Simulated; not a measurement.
# FeSe, BLYP: a self-consistent calculation at fixed positions

Program: an electronic-structure code (development build), plane waves with its own PAW datasets. The cell is a known structure type with other elements put in, at an estimated volume. It was generated, and needn't be a real material.

## Input

Lengths are in Å, energies in eV and positions fractional. Keys for the starting density, mixing and convergence are left out.

```yaml
crystal:
  lattice:
    - [0.0, 2.739576, 2.739576]
    - [2.739576, 0.0, 2.739576]
    - [2.739576, 2.739576, 0.0]
  atoms:
    - { symbol: Fe, position: [0.0, 0.0, 0.0] }
    - { symbol: Se, position: [0.25, 0.25, 0.25] }
kpoints:
  mp_grid: { grid: [6, 6, 6], shift: [0.0, 0.0, 0.0] }
magnetization:
  spin_polarized: false
scf:
  occupations: { method: fermi_dirac, width: 0.0462 }
  lower_state_search: "off"
hamiltonian:
  pseudopotentials: { kind: paw }
  xc: blyp
basis:
  ecutwfc: 420
```

## Result

- Free energy: -9968.3007 eV per cell, -4984.1503 eV per atom (its zero depends on the PAW datasets)
- Energy extrapolated to zero smearing: -9968.2898 eV per cell
- Valence electrons: 32
- k-points at the start of the run: 16
- Spin: not polarised

Electrons near each atom are the smooth valence density's integral over a sphere (radii in Å: Fe 1.40, Se 1.40). The spheres may overlap, only waves up to 11 Å⁻¹ are summed, and the values aren't ionic charges.

| Atom | Electrons |
|---|---|
| Fe 1 | 15.71 |
| Se 2 | 15.25 |

Long-wave Fourier components of the smooth valence density, as the integral over the cell of the density times exp(-iG·r), in electrons:

| h k l | d, Å | Re | Im |
|---|---|---|---|
| 0 0 1 | 3.163 | 11.8 | -11.2 |
| 0 1 0 | 3.163 | 11.8 | -11.2 |
| 1 0 0 | 3.163 | 11.8 | -11.2 |
| 1 1 1 | 3.163 | 11.8 | 11.2 |
| 0 1 1 | 2.740 | 0.64 | 0.00 |
| 1 0 1 | 2.740 | 0.64 | 0.00 |
| 1 1 0 | 2.740 | 0.64 | 0.00 |
| 1 2 1 | 1.937 | 15.7 | 0.00 |
| 2 1 1 | 1.937 | 15.7 | 0.00 |
| 0 1 -1 | 1.937 | 15.7 | 0.00 |
| 1 0 -1 | 1.937 | 15.7 | 0.00 |
| 1 1 2 | 1.937 | 15.7 | 0.00 |
| 1 -1 0 | 1.937 | 15.7 | 0.00 |
| 1 2 2 | 1.652 | 6.80 | -6.27 |

This state isn't known to be the ground state. Spin polarisation was switched off, and a magnetic state may lie much lower.
